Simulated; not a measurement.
# Ge2Ir2Yb, PBE: a self-consistent calculation at fixed positions

Program: an electronic-structure code (development build), plane waves with its own PAW datasets. The cell is a crystal's, with a point defect. It was generated, and needn't be a real material.

## Input

Lengths are in Å, energies in eV and positions fractional. Keys for the starting density, mixing and convergence are left out.

```yaml
crystal:
  lattice:
    - [0.092573, 4.088716, -0.072592]
    - [4.072188, 0.092573, 0.046813]
    - [2.024382, 2.18058, -5.158231]
  atoms:
    - { symbol: Ge, position: [0.398689, 0.318485, 0.267593] }
    - { symbol: Ir, position: [0.574831, 0.62541, 0.745776] }
    - { symbol: Yb, position: [0.982515, 0.979079, 0.026664] }
    - { symbol: Ir, position: [0.751223, 0.269226, 0.470397] }
    - { symbol: Ge, position: [0.209053, 0.712664, 0.512664] }
kpoints:
  mp_grid: { grid: [5, 5, 4], shift: [0.5, 0.0, 0.0] }
magnetization:
  spin_polarized: false
scf:
  occupations: { method: fermi_dirac }
  lower_state_search: "off"
hamiltonian:
  pseudopotentials: { kind: paw }
  xc: pbe
basis:
  ecutwfc: 420
```

## Result

- Free energy: -46255.4599 eV per cell, -9251.0920 eV per atom (its zero depends on the PAW datasets)
- Energy extrapolated to zero smearing: -46255.3701 eV per cell
- Valence electrons: 86
- k-points at the start of the run: 51
- Spin: not polarised

Electrons near each atom are the smooth valence density's integral over a sphere (radii in Å: Ge 1.40, Ir 1.40, Yb 1.40). The spheres may overlap, only waves up to 11 Å⁻¹ are summed, and the values aren't ionic charges.

| Atom | Electrons |
|---|---|
| Ge 1 | 13.82 |
| Ir 2 | 16.32 |
| Yb 3 | 22.08 |
| Ir 4 | 16.50 |
| Ge 5 | 13.57 |

Long-wave Fourier components of the smooth valence density, as its integral over the cell times exp(-iG·r), in electrons:

| h k l | d, Å | Re | Im |
|---|---|---|---|
| 0 0 1 | 5.142 | -7.15 | -3.05 |
| 1 0 1 | 3.843 | 8.15 | -3.86 |
| 0 1 0 | 3.814 | 1.30 | -0.35 |
| 0 1 1 | 3.752 | 1.69 | -2.50 |
| 1 0 0 | 3.749 | 1.74 | 2.53 |
| 1 1 1 | 2.951 | 16.4 | 0.96 |
| 1 -1 0 | 2.818 | 14.1 | -3.22 |
| 1 0 2 | 2.673 | 28.9 | -4.12 |
| 0 1 -1 | 2.653 | 34.9 | 7.38 |
| 0 1 2 | 2.591 | 27.8 | -1.00 |
| 1 0 -1 | 2.580 | 19.7 | 5.07 |
| 0 0 2 | 2.571 | 13.5 | -1.69 |
| 1 1 2 | 2.569 | 28.0 | 2.57 |
| 1 1 0 | 2.550 | 31.0 | 7.27 |

This state isn't known to be the ground state.
